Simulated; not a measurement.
# Tm2Sb4Ag2, PBE: a self-consistent calculation at fixed positions

Program: an electronic-structure code (development build), plane waves with its own PAW datasets. The cell is a known structure type with other elements put in, then strained and with its atoms displaced. It was generated, and needn't be a real material.

## Input

Lengths are in Å, energies in eV and positions fractional. Keys for the starting density, mixing and convergence are left out.

```yaml
crystal:
  lattice:
    - [4.304115, 0.011551, 0.043227]
    - [0.011551, 4.374618, 0.003445]
    - [0.105945, 0.008444, 10.782359]
  atoms:
    - { symbol: Tm, position: [0.247363, 0.230239, 0.253819], spin: 2.0 }
    - { symbol: Tm, position: [0.778469, 0.752424, 0.731946], spin: -2.0 }
    - { symbol: Sb, position: [0.27035, 0.275087, 0.810258] }
    - { symbol: Sb, position: [0.775387, 0.754692, 0.182544] }
    - { symbol: Ag, position: [0.732929, 0.281978, 0.001213] }
    - { symbol: Ag, position: [0.249969, 0.769524, 0.016187] }
    - { symbol: Sb, position: [0.75355, 0.241132, 0.496542] }
    - { symbol: Sb, position: [0.270459, 0.756128, 0.490771] }
kpoints:
  mp_grid: { grid: [4, 4, 2], shift: [0.5, 0.0, 0.5] }
magnetization:
  spin_polarized: true
scf:
  occupations: { method: fermi_dirac }
hamiltonian:
  pseudopotentials: { kind: paw }
  xc: pbe
basis:
  ecutwfc: 420
```

## Result

- Free energy: -66946.5004 eV per cell, -8368.3126 eV per atom (its zero depends on the PAW datasets)
- Energy extrapolated to zero smearing: -66946.2682 eV per cell
- Valence electrons: 144
- k-points at the start of the run: 16
- Spin: collinear
- Total spin moment of the cell: about 0.0 μB

Electrons near each atom are the smooth valence density's integral over a sphere (radii in Å: Tm 1.40, Sb 1.40, Ag 1.40). The spheres may overlap, only waves up to 11 Å⁻¹ are summed, and the values aren't ionic charges. The spin moments are the program's own, from other spheres that don't overlap.

| Atom | Electrons | Spin moment, μB |
|---|---|---|
| Tm 1 | 20.82 | 1.37 |
| Tm 2 | 20.79 | -1.37 |
| Sb 3 | 13.14 | -0.01 |
| Sb 4 | 13.23 | 0.01 |
| Ag 5 | 18.03 | 0.00 |
| Ag 6 | 18.06 | 0.00 |
| Sb 7 | 13.08 | 0.00 |
| Sb 8 | 13.08 | 0.00 |

Long-wave Fourier components of the smooth valence density, as its integral over the cell times exp(-iG·r), in electrons:

| h k l | d, Å | Re | Im |
|---|---|---|---|
| 0 0 1 | 10.781 | 16.2 | -3.02 |
| 0 0 2 | 5.390 | 0.85 | -5.93 |
| 0 1 0 | 4.375 | 1.03 | 0.47 |
| 1 0 0 | 4.303 | 1.14 | -0.36 |
| 0 1 1 | 4.056 | -16.9 | -5.11 |
| 0 1 -1 | 4.051 | 11.3 | 3.09 |
| 1 0 1 | 4.024 | -18.3 | -1.16 |
| 1 0 -1 | 3.970 | 17.0 | -1.37 |
| 0 0 3 | 3.594 | -4.29 | -7.33 |
| 0 1 2 | 3.399 | 18.8 | -0.80 |
| 1 0 2 | 3.396 | 10.7 | -1.12 |
| 0 1 -2 | 3.394 | -22.0 | 2.15 |
| 1 0 -2 | 3.331 | -22.1 | 4.41 |
| 1 1 0 | 3.076 | -5.34 | 1.10 |

This state isn't known to be the ground state. An open f shell has many self-consistent states, and a run often ends in a higher one.
